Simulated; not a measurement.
# Sn2O8AsB, r2SCAN: a self-consistent calculation at fixed positions

Program: an electronic-structure code (development build), plane waves with its own PAW datasets. The cell is a stack of two films. It was generated, and needn't be a real material.

## Input

Lengths are in Å, energies in eV and positions fractional. Keys for the starting density, mixing and convergence are left out.

```yaml
crystal:
  lattice:
    - [4.683873, -0.068075, 0.031526]
    - [-0.068075, 4.74863, -0.021461]
    - [0.049298, -0.033558, 7.398894]
  atoms:
    - { symbol: Sn, position: [0.358947, 0.782692, 0.347459] }
    - { symbol: Sn, position: [0.848917, 0.250404, 0.121315] }
    - { symbol: O, position: [0.669984, 0.089593, 0.35955] }
    - { symbol: O, position: [0.547652, 0.539103, 0.11588] }
    - { symbol: O, position: [0.066352, 0.423377, 0.346164] }
    - { symbol: O, position: [0.201436, 0.923256, 0.143275] }
    - { symbol: O, position: [0.304189, 0.479337, 0.665768] }
    - { symbol: O, position: [0.955563, 0.563061, 0.853496] }
    - { symbol: O, position: [0.986956, 0.943631, 0.668078] }
    - { symbol: O, position: [0.395077, 0.89361, 0.842229] }
    - { symbol: As, position: [0.175443, 0.197926, 0.521857] }
    - { symbol: B, position: [0.180188, 0.723347, 0.778839] }
kpoints:
  mp_grid: { grid: [4, 4, 3], shift: [0.0, 0.5, 0.5] }
magnetization:
  spin_polarized: false
scf:
  occupations: { method: fermi_dirac }
  lower_state_search: "off"
hamiltonian:
  pseudopotentials: { kind: paw }
  xc: r2scan
basis:
  ecutwfc: 500
```

## Result

- Free energy: -21634.6201 eV per cell, -1802.8850 eV per atom (its zero depends on the PAW datasets)
- Energy extrapolated to zero smearing: -21634.4657 eV per cell
- Valence electrons: 94
- k-points at the start of the run: 24
- Spin: not polarised

Electrons near each atom are the smooth valence density's integral over a sphere (radii in Å: Sn 1.40, O 0.95, As 1.40, B 1.15). The spheres may overlap, only waves up to 11 Å⁻¹ are summed, and the values aren't ionic charges.

| Atom | Electrons |
|---|---|
| Sn 1 | 12.70 |
| Sn 2 | 12.13 |
| O 3 | 5.66 |
| O 4 | 5.56 |
| O 5 | 5.80 |
| O 6 | 5.67 |
| O 7 | 5.75 |
| O 8 | 5.67 |
| O 9 | 5.67 |
| O 10 | 5.65 |
| As 11 | 15.11 |
| B 12 | 5.07 |

Long-wave Fourier components of the smooth valence density, as its integral over the cell times exp(-iG·r), in electrons:

| h k l | d, Å | Re | Im |
|---|---|---|---|
| 0 0 1 | 7.398 | -9.28 | -12.4 |
| 0 1 0 | 4.747 | 4.14 | -4.73 |
| 1 0 0 | 4.682 | 8.80 | -19.6 |
| 0 1 -1 | 4.011 | -0.96 | 8.37 |
| 1 0 1 | 3.980 | 4.19 | 23.6 |
| 0 1 1 | 3.979 | -12.2 | 4.49 |
| 1 0 -1 | 3.933 | -8.22 | 11.4 |
| 0 0 2 | 3.699 | -5.27 | -2.34 |
| 1 -1 0 | 3.382 | -10.6 | 11.0 |
| 1 1 0 | 3.287 | 8.50 | -17.2 |
| 1 -1 1 | 3.095 | -4.15 | 3.10 |
| 1 -1 -1 | 3.058 | -18.3 | -22.3 |
| 1 1 1 | 3.007 | -0.75 | -14.6 |
| 1 1 -1 | 3.000 | 21.2 | 6.03 |

This state isn't known to be the ground state.
